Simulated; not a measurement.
# PtF6ZnBa2Te2, r2SCAN: a self-consistent calculation at fixed positions

Program: an electronic-structure code (development build), plane waves with its own PAW datasets. The cell is a stack of two films. It was generated, and needn't be a real material.

## Input

Lengths are in Å, energies in eV and positions fractional. Keys for the starting density, mixing and convergence are left out.

```yaml
crystal:
  lattice:
    - [5.188051, -0.0352, 0.000926]
    - [-0.033673, 5.022064, 0.106366]
    - [0.001985, 0.238232, 11.168848]
  atoms:
    - { symbol: Pt, position: [0.281329, 0.915882, 0.239911] }
    - { symbol: F, position: [0.23106, 0.776246, 0.072484] }
    - { symbol: F, position: [0.093097, 0.181034, 0.199891] }
    - { symbol: F, position: [0.009862, 0.721441, 0.27084] }
    - { symbol: F, position: [0.7516, 0.487492, 0.063578] }
    - { symbol: F, position: [0.508403, 0.625078, 0.287388] }
    - { symbol: F, position: [0.584844, 0.110956, 0.208288] }
    - { symbol: Zn, position: [0.772946, 0.408006, 0.231703] }
    - { symbol: Ba, position: [0.964086, 0.352041, 0.545761] }
    - { symbol: Ba, position: [0.469106, 0.878039, 0.828866] }
    - { symbol: Te, position: [0.445816, 0.837046, 0.53955] }
    - { symbol: Te, position: [0.94198, 0.352948, 0.830508] }
kpoints:
  mp_grid: { grid: [4, 4, 2], shift: [0.5, 0.5, 0.5] }
magnetization:
  spin_polarized: false
scf:
  occupations: { method: gaussian, width: 0.0734 }
  lower_state_search: "off"
hamiltonian:
  pseudopotentials: { kind: paw }
  xc: r2scan
basis:
  ecutwfc: 500
```

## Result

- Free energy: -46641.0338 eV per cell, -3886.7528 eV per atom (its zero depends on the PAW datasets)
- Energy extrapolated to zero smearing: -46641.0253 eV per cell
- Valence electrons: 124
- k-points at the start of the run: 16
- Spin: not polarised

Electrons near each atom are the smooth valence density's integral over a sphere (radii in Å: Pt 1.40, F 0.96, Zn 1.40, Ba 1.40, Te 1.40). The spheres may overlap, only waves up to 11 Å⁻¹ are summed, and the values aren't ionic charges.

| Atom | Electrons |
|---|---|
| Pt 1 | 18.46 |
| F 2 | 6.64 |
| F 3 | 6.95 |
| F 4 | 6.94 |
| F 5 | 6.71 |
| F 6 | 6.81 |
| F 7 | 6.87 |
| Zn 8 | 12.04 |
| Ba 9 | 7.34 |
| Ba 10 | 7.30 |
| Te 11 | 14.14 |
| Te 12 | 14.13 |

Long-wave Fourier components of the smooth valence density, as its integral over the cell times exp(-iG·r), in electrons:

| h k l | d, Å | Re | Im |
|---|---|---|---|
| 0 0 1 | 11.161 | 4.80 | -33.4 |
| 0 0 2 | 5.581 | -32.8 | -9.96 |
| 1 0 0 | 5.188 | -0.91 | -3.99 |
| 0 1 0 | 5.018 | 0.12 | 8.66 |
| 1 0 1 | 4.706 | 3.71 | 9.94 |
| 1 0 -1 | 4.703 | 17.4 | -0.39 |
| 0 1 1 | 4.652 | 2.82 | -14.3 |
| 0 1 -1 | 4.506 | -15.9 | -2.71 |
| 0 1 2 | 3.813 | -1.09 | 2.44 |
| 1 0 2 | 3.801 | -10.8 | 5.31 |
| 1 0 -2 | 3.798 | -2.71 | -5.29 |
| 0 0 3 | 3.720 | -31.9 | 37.0 |
| 0 1 -2 | 3.655 | -6.12 | 14.3 |
| 1 -1 0 | 3.631 | -43.2 | -5.23 |

This state isn't known to be the ground state.
